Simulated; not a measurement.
# Cr2O2Ge2, a composed functional: a self-consistent calculation at fixed positions

Program: an electronic-structure code (development build), plane waves with its own PAW datasets. The cell is a known structure type with other elements put in, at an estimated volume. It was generated, and needn't be a real material.

## Input

Lengths are in Å, energies in eV and positions fractional. Keys for the starting density, mixing and convergence are left out.

```yaml
crystal:
  lattice:
    - [3.46317455, 0.0, 0.0]
    - [0.0, 2.89748391, 0.0]
    - [0.0, 0.0, 7.49473003]
  atoms:
    - { symbol: Cr, position: [0.25, 0.25, 0.102], spin: 3.0 }
    - { symbol: Cr, position: [0.75, 0.75, 0.898], spin: -3.0 }
    - { symbol: O, position: [0.25, 0.75, 0.965] }
    - { symbol: O, position: [0.75, 0.25, 0.035] }
    - { symbol: Ge, position: [0.25, 0.75, 0.32] }
    - { symbol: Ge, position: [0.75, 0.25, 0.68] }
kpoints:
  mp_grid: { grid: [5, 6, 3], shift: [0, 0, 0] }
magnetization:
  spin_polarized: true
scf:
  occupations: { method: gaussian, width: 0.2762 }
hamiltonian:
  pseudopotentials: { kind: paw }
  xc: { exchange: pbe, correlation: pbe, exx: { coeff: 0.207 } }
total_charge: -1
basis:
  ecutwfc: 420
```

## Result

- Free energy: -16459.6861 eV per cell, -2743.2810 eV per atom (its zero depends on the PAW datasets)
- Energy extrapolated to zero smearing: -16459.6738 eV per cell
- Valence electrons: 69
- k-points at the start of the run: 24
- Spin: collinear
- Total spin moment of the cell: about 0.0 μB

Electrons near each atom are the smooth valence density's integral over a sphere (radii in Å: Cr 1.40, O 0.95, Ge 1.40). The spheres may overlap, only waves up to 11 Å⁻¹ are summed, and the values aren't ionic charges. The spin moments are the program's own, from other spheres that don't overlap.

| Atom | Electrons | Spin moment, μB |
|---|---|---|
| Cr 1 | 16.15 | 1.68 |
| Cr 2 | 16.15 | -1.68 |
| O 3 | 6.17 | 0.00 |
| O 4 | 6.17 | 0.00 |
| Ge 5 | 13.32 | -0.05 |
| Ge 6 | 13.32 | 0.05 |

Long-wave Fourier components of the smooth valence density, as its integral over the cell times exp(-iG·r), in electrons:

| h k l | d, Å | Re | Im |
|---|---|---|---|
| 0 0 1 | 7.495 | 20.8 | 0.00 |
| 0 0 2 | 3.747 | 1.05 | 0.00 |
| 1 0 1 | 3.144 | -27.7 | 0.00 |
| 1 0 -1 | 3.144 | 27.7 | 0.00 |
| 0 1 1 | 2.703 | 4.01 | 0.00 |
| 0 1 -1 | 2.703 | -4.01 | 0.00 |
| 1 0 2 | 2.543 | 0.64 | 0.00 |
| 1 0 -2 | 2.543 | -0.64 | 0.00 |
| 0 0 3 | 2.498 | 16.9 | 0.00 |
| 0 1 2 | 2.292 | -30.1 | 0.00 |
| 0 1 -2 | 2.292 | 30.1 | 0.00 |
| 1 1 0 | 2.222 | 7.93 | 0.00 |
| 1 -1 0 | 2.222 | -7.93 | 0.00 |
| 1 1 1 | 2.131 | -11.4 | 0.00 |

This state isn't known to be the ground state.
